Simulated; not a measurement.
# CsClO3, PBE: a self-consistent calculation at fixed positions

Program: an electronic-structure code (development build), plane waves with its own PAW datasets. The cell matches entry 3000228 of the Crystallography Open Database, at 1.043 times its volume per atom.

## Input

Lengths are in Å, energies in eV and positions fractional. Keys for the starting density, mixing and convergence are left out.

```yaml
crystal:
  lattice:
    - [3.257234, 1.880566, 2.790076]
    - [-3.257234, 1.880566, 2.790076]
    - [0.0, -3.761131, 2.790076]
  atoms:
    - { symbol: Cs, position: [0.0, 0.0, 0.0] }
    - { symbol: Cl, position: [0.4652, 0.4652, 0.4652] }
    - { symbol: O, position: [0.5216, 0.1505, 0.5216] }
    - { symbol: O, position: [0.5216, 0.5216, 0.1505] }
    - { symbol: O, position: [0.1505, 0.5216, 0.5216] }
kpoints:
  mp_grid: { grid: [4, 4, 4], shift: [0.5, 0.5, 0.5] }
magnetization:
  spin_polarized: false
scf:
  occupations: { method: fermi_dirac }
  lower_state_search: "off"
hamiltonian:
  pseudopotentials: { kind: paw }
  xc: pbe
basis:
  ecutwfc: 420
```

## Result

- Free energy: -8448.8012 eV per cell, -1689.7602 eV per atom (its zero depends on the PAW datasets)
- Energy extrapolated to zero smearing: -8448.8012 eV per cell
- Valence electrons: 34
- k-points at the start of the run: 10
- Spin: not polarised

Electrons near each atom are the smooth valence density's integral over a sphere (radii in Å: Cs 1.40, Cl 1.28, O 0.95). The spheres may overlap, only waves up to 11 Å⁻¹ are summed, and the values aren't ionic charges.

| Atom | Electrons |
|---|---|
| Cs 1 | 6.69 |
| Cl 2 | 8.84 |
| O 3 | 5.85 |
| O 4 | 5.85 |
| O 5 | 5.85 |

Long-wave Fourier components of the smooth valence density, as its integral over the cell times exp(-iG·r), in electrons:

| h k l | d, Å | Re | Im |
|---|---|---|---|
| 0 0 1 | 4.678 | -6.77 | -3.92 |
| 0 1 0 | 4.678 | -6.77 | -3.92 |
| 1 0 0 | 4.678 | -6.77 | -3.92 |
| 1 0 1 | 3.361 | 7.10 | 8.55 |
| 0 1 1 | 3.361 | 7.10 | 8.55 |
| 1 1 0 | 3.361 | 7.10 | 8.55 |
| 0 1 -1 | 3.257 | 5.17 | 0.00 |
| 1 0 -1 | 3.257 | 5.17 | 0.00 |
| 1 -1 0 | 3.257 | 5.17 | 0.00 |
| 1 1 1 | 2.790 | 4.65 | -13.4 |
| 1 1 -1 | 2.673 | 7.71 | -4.59 |
| 1 -1 1 | 2.673 | 7.71 | -4.59 |
| 1 -1 -1 | 2.673 | 7.71 | 4.59 |
| 0 0 2 | 2.339 | 9.10 | -4.72 |

This state isn't known to be the ground state.
